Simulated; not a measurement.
# Bi2K2F12, r2SCAN: a self-consistent calculation at fixed positions

Program: an electronic-structure code (development build), plane waves with its own PAW datasets. The cell is a known structure type with other elements put in, at an estimated volume, with no exact symmetry. It was generated, and needn't be a real material.

## Input

Lengths are in Å, energies in eV and positions fractional. Keys for the starting density, mixing and convergence are left out.

```yaml
crystal:
  lattice:
    - [5.28127553, 0.09481203, -0.00475155]
    - [0.09481203, 5.39076694, 0.01797996]
    - [-0.0091165, 0.03450093, 10.29610498]
  atoms:
    - { symbol: Bi, position: [0.018085, 0.008295, 0.263505] }
    - { symbol: Bi, position: [0.989541, 0.970871, 0.756434] }
    - { symbol: K, position: [0.504752, 0.568395, 0.984968] }
    - { symbol: K, position: [0.472896, 0.503944, 0.491152] }
    - { symbol: F, position: [0.248579, 0.686566, 0.248355] }
    - { symbol: F, position: [0.731062, 0.719112, 0.763547] }
    - { symbol: F, position: [0.743344, 0.317891, 0.257532] }
    - { symbol: F, position: [0.319582, 0.269599, 0.736868] }
    - { symbol: F, position: [0.320679, 0.154346, 0.083285] }
    - { symbol: F, position: [0.123034, 0.703513, 0.91031] }
    - { symbol: F, position: [0.755879, 0.847779, 0.098116] }
    - { symbol: F, position: [0.863067, 0.266101, 0.911823] }
    - { symbol: F, position: [0.727347, 0.120368, 0.607791] }
    - { symbol: F, position: [0.900031, 0.729342, 0.362762] }
    - { symbol: F, position: [0.265642, 0.88808, 0.602447] }
    - { symbol: F, position: [0.094595, 0.307099, 0.377819] }
kpoints:
  mp_grid: { grid: [4, 4, 2], shift: [0.0, 0.5, 0.5] }
magnetization:
  spin_polarized: false
scf:
  occupations: { method: fermi_dirac }
  lower_state_search: "off"
hamiltonian:
  pseudopotentials: { kind: paw }
  xc: r2scan
basis:
  ecutwfc: 500
```

## Result

- Free energy: -37620.0228 eV per cell, -2351.2514 eV per atom (its zero depends on the PAW datasets)
- Energy extrapolated to zero smearing: -37619.9822 eV per cell
- Valence electrons: 132
- k-points at the start of the run: 16
- Spin: not polarised

Electrons near each atom are the smooth valence density's integral over a sphere (radii in Å: Bi 1.40, K 1.40, F 0.96). The spheres may overlap, only waves up to 11 Å⁻¹ are summed, and the values aren't ionic charges.

| Atom | Electrons |
|---|---|
| Bi 1 | 12.73 |
| Bi 2 | 12.55 |
| K 3 | 7.91 |
| K 4 | 7.81 |
| F 5 | 6.65 |
| F 6 | 6.71 |
| F 7 | 6.62 |
| F 8 | 6.56 |
| F 9 | 6.53 |
| F 10 | 6.63 |
| F 11 | 6.59 |
| F 12 | 6.57 |
| F 13 | 6.63 |
| F 14 | 6.74 |
| F 15 | 6.64 |
| F 16 | 6.68 |

Long-wave Fourier components of the smooth valence density, as its integral over the cell times exp(-iG·r), in electrons:

| h k l | d, Å | Re | Im |
|---|---|---|---|
| 0 0 1 | 10.296 | 2.26 | -1.36 |
| 0 1 0 | 5.388 | 13.2 | 4.33 |
| 1 0 0 | 5.279 | 20.2 | 0.18 |
| 0 0 2 | 5.148 | -20.5 | 5.46 |
| 0 1 1 | 4.787 | -2.31 | 9.58 |
| 0 1 -1 | 4.761 | -0.02 | -1.65 |
| 1 0 -1 | 4.701 | 0.47 | 9.11 |
| 1 0 1 | 4.694 | -2.72 | -3.14 |
| 1 1 0 | 3.840 | 24.2 | 5.03 |
| 0 1 2 | 3.735 | -20.6 | -20.3 |
| 0 1 -2 | 3.710 | -16.6 | 19.1 |
| 1 -1 0 | 3.705 | 23.6 | -2.12 |
| 1 0 -2 | 3.689 | -23.1 | -23.9 |
| 1 0 2 | 3.682 | -26.6 | 19.0 |

This state isn't known to be the ground state.
